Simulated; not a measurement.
# Si4O8, a composed functional: a self-consistent calculation at fixed positions

Program: an electronic-structure code (development build), plane waves with its own PAW datasets. The cell matches entry 9006294 of the Crystallography Open Database, at 1.036 times its volume per atom.

## Input

Lengths are in Å, energies in eV and positions fractional. Keys for the starting density, mixing and convergence are left out.

```yaml
crystal:
  lattice:
    - [3.54101372, 4.15546276, 0.0]
    - [3.54101372, -4.15546276, 0.0]
    - [2.7773117, 0.0, -5.97492617]
  atoms:
    - { symbol: Si, position: [0.20423, 0.20423, 0.78653] }
    - { symbol: Si, position: [0.79577, 0.79577, 0.21347] }
    - { symbol: Si, position: [0.21494, 0.57528, 0.35902] }
    - { symbol: Si, position: [0.42472, 0.78506, 0.64098] }
    - { symbol: O, position: [0.21754, 0.78246, 0.5] }
    - { symbol: O, position: [0.93053, 0.06947, 0.0] }
    - { symbol: O, position: [0.7181, 0.86458, 0.44947] }
    - { symbol: O, position: [0.13542, 0.2819, 0.55053] }
    - { symbol: O, position: [0.36108, 0.47792, 0.80733] }
    - { symbol: O, position: [0.52208, 0.63892, 0.19267] }
    - { symbol: O, position: [0.00519, 0.60985, 0.22134] }
    - { symbol: O, position: [0.39015, 0.99481, 0.77866] }
kpoints:
  mp_grid: { grid: [4, 4, 3], shift: [0.5, 0.5, 0.0] }
magnetization:
  spin_polarized: false
scf:
  occupations: { method: cold, width: 0.2081 }
  lower_state_search: "off"
hamiltonian:
  pseudopotentials: { kind: paw }
  xc:
    exchange: { pbe: { weight: 1.0, kappa: 0.517, mu: 0.198 } }
    correlation: lda
basis:
  ecutwfc: 420
```

## Result

- Free energy: -7167.5068 eV per cell, -597.2922 eV per atom (its zero depends on the PAW datasets)
- Energy extrapolated to zero smearing: -7167.5068 eV per cell
- Valence electrons: 64
- k-points at the start of the run: 16
- Spin: not polarised

Electrons near each atom are the smooth valence density's integral over a sphere (radii in Å: Si 1.40, O 0.95). The spheres may overlap, only waves up to 11 Å⁻¹ are summed, and the values aren't ionic charges.

| Atom | Electrons |
|---|---|
| Si 1 | 6.73 |
| Si 2 | 6.73 |
| Si 3 | 6.79 |
| Si 4 | 6.79 |
| O 5 | 5.96 |
| O 6 | 5.95 |
| O 7 | 5.94 |
| O 8 | 5.94 |
| O 9 | 5.94 |
| O 10 | 5.94 |
| O 11 | 5.94 |
| O 12 | 5.94 |

Long-wave Fourier components of the smooth valence density, as its integral over the cell times exp(-iG·r), in electrons:

| h k l | d, Å | Re | Im |
|---|---|---|---|
| 0 0 1 | 5.975 | -6.90 | 0.00 |
| 0 1 0 | 5.082 | 0.67 | 12.1 |
| 1 0 0 | 5.082 | 0.67 | -12.1 |
| 0 1 1 | 4.726 | 13.4 | 1.48 |
| 1 0 1 | 4.726 | 13.4 | -1.48 |
| 1 -1 0 | 4.155 | 5.58 | 13.6 |
| 1 1 1 | 3.512 | 11.1 | 0.00 |
| 1 -1 1 | 3.412 | 4.62 | -1.66 |
| 1 -1 -1 | 3.412 | 4.62 | -1.66 |
| 0 1 -1 | 3.358 | -12.0 | -11.7 |
| 1 0 -1 | 3.358 | -12.0 | 11.7 |
| 1 1 0 | 3.211 | -1.84 | 0.00 |
| 0 1 2 | 3.059 | 11.4 | -0.26 |
| 1 0 2 | 3.059 | 11.4 | 0.26 |

This state isn't known to be the ground state.
